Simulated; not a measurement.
# Dy2Be2O8, PBE: a self-consistent calculation at fixed positions

Program: an electronic-structure code (development build), plane waves with its own PAW datasets. The cell is a known structure type with other elements put in, then strained and with its atoms displaced. It was generated, and needn't be a real material.

## Input

Lengths are in Å, energies in eV and positions fractional. Keys for the starting density, mixing and convergence are left out.

```yaml
crystal:
  lattice:
    - [-3.618364, 3.610838, 3.168683]
    - [3.621442, -3.611276, 3.172687]
    - [3.610229, 3.603142, -3.169181]
  atoms:
    - { symbol: Dy, position: [0.996237, 0.990364, 0.992181] }
    - { symbol: Dy, position: [0.724534, 0.240771, 0.485875] }
    - { symbol: Be, position: [0.477036, 0.506172, 0.992698] }
    - { symbol: Be, position: [0.218363, 0.714936, 0.494784] }
    - { symbol: O, position: [0.506422, 0.320109, 0.178886] }
    - { symbol: O, position: [0.095336, 0.379634, 0.297569] }
    - { symbol: O, position: [0.124893, 0.33608, 0.832044] }
    - { symbol: O, position: [0.068206, 0.763535, 0.67828] }
    - { symbol: O, position: [0.231623, 0.905647, 0.326639] }
    - { symbol: O, position: [0.676692, 0.506729, 0.820917] }
    - { symbol: O, position: [0.602876, 0.932901, 0.692068] }
    - { symbol: O, position: [0.651289, 0.84902, 0.168578] }
kpoints:
  mp_grid: { grid: [4, 4, 4], shift: [0.5, 0.0, 0.0] }
magnetization:
  spin_polarized: false
scf:
  occupations: { method: fermi_dirac }
  lower_state_search: "off"
hamiltonian:
  pseudopotentials: { kind: paw }
  xc: pbe
basis:
  ecutwfc: 420
```

## Result

- Free energy: -25928.1451 eV per cell, -2160.6788 eV per atom (its zero depends on the PAW datasets)
- Energy extrapolated to zero smearing: -25927.4134 eV per cell
- Valence electrons: 92
- k-points at the start of the run: 32
- Spin: not polarised

Electrons near each atom are the smooth valence density's integral over a sphere (radii in Å: Dy 1.40, Be 1.31, O 0.95). The spheres may overlap, only waves up to 11 Å⁻¹ are summed, and the values aren't ionic charges.

| Atom | Electrons |
|---|---|
| Dy 1 | 17.81 |
| Dy 2 | 17.74 |
| Be 3 | 3.31 |
| Be 4 | 3.41 |
| O 5 | 5.48 |
| O 6 | 5.49 |
| O 7 | 5.49 |
| O 8 | 5.52 |
| O 9 | 5.47 |
| O 10 | 5.47 |
| O 11 | 5.43 |
| O 12 | 5.50 |

Long-wave Fourier components of the smooth valence density, as its integral over the cell times exp(-iG·r), in electrons:

| h k l | d, Å | Re | Im |
|---|---|---|---|
| 1 -1 0 | 5.113 | -0.25 | -1.26 |
| 0 0 1 | 5.101 | 1.69 | -0.68 |
| 0 1 0 | 4.770 | 14.2 | -11.9 |
| 1 0 -1 | 4.766 | 16.3 | -14.1 |
| 0 1 -1 | 4.763 | 14.1 | 12.7 |
| 1 0 0 | 4.763 | 11.1 | 13.1 |
| 1 -1 -1 | 3.616 | 34.9 | 1.62 |
| 1 -1 1 | 3.607 | 35.8 | 4.30 |
| 1 1 -1 | 3.171 | -2.15 | -1.74 |
| 1 -2 0 | 2.883 | 2.46 | -6.55 |
| 2 -1 -1 | 2.881 | 3.48 | 6.31 |
| 1 -2 1 | 2.879 | 6.09 | 3.51 |
| 0 1 1 | 2.879 | 1.58 | 5.98 |
| 2 -1 0 | 2.878 | 9.32 | -4.92 |

This state isn't known to be the ground state.
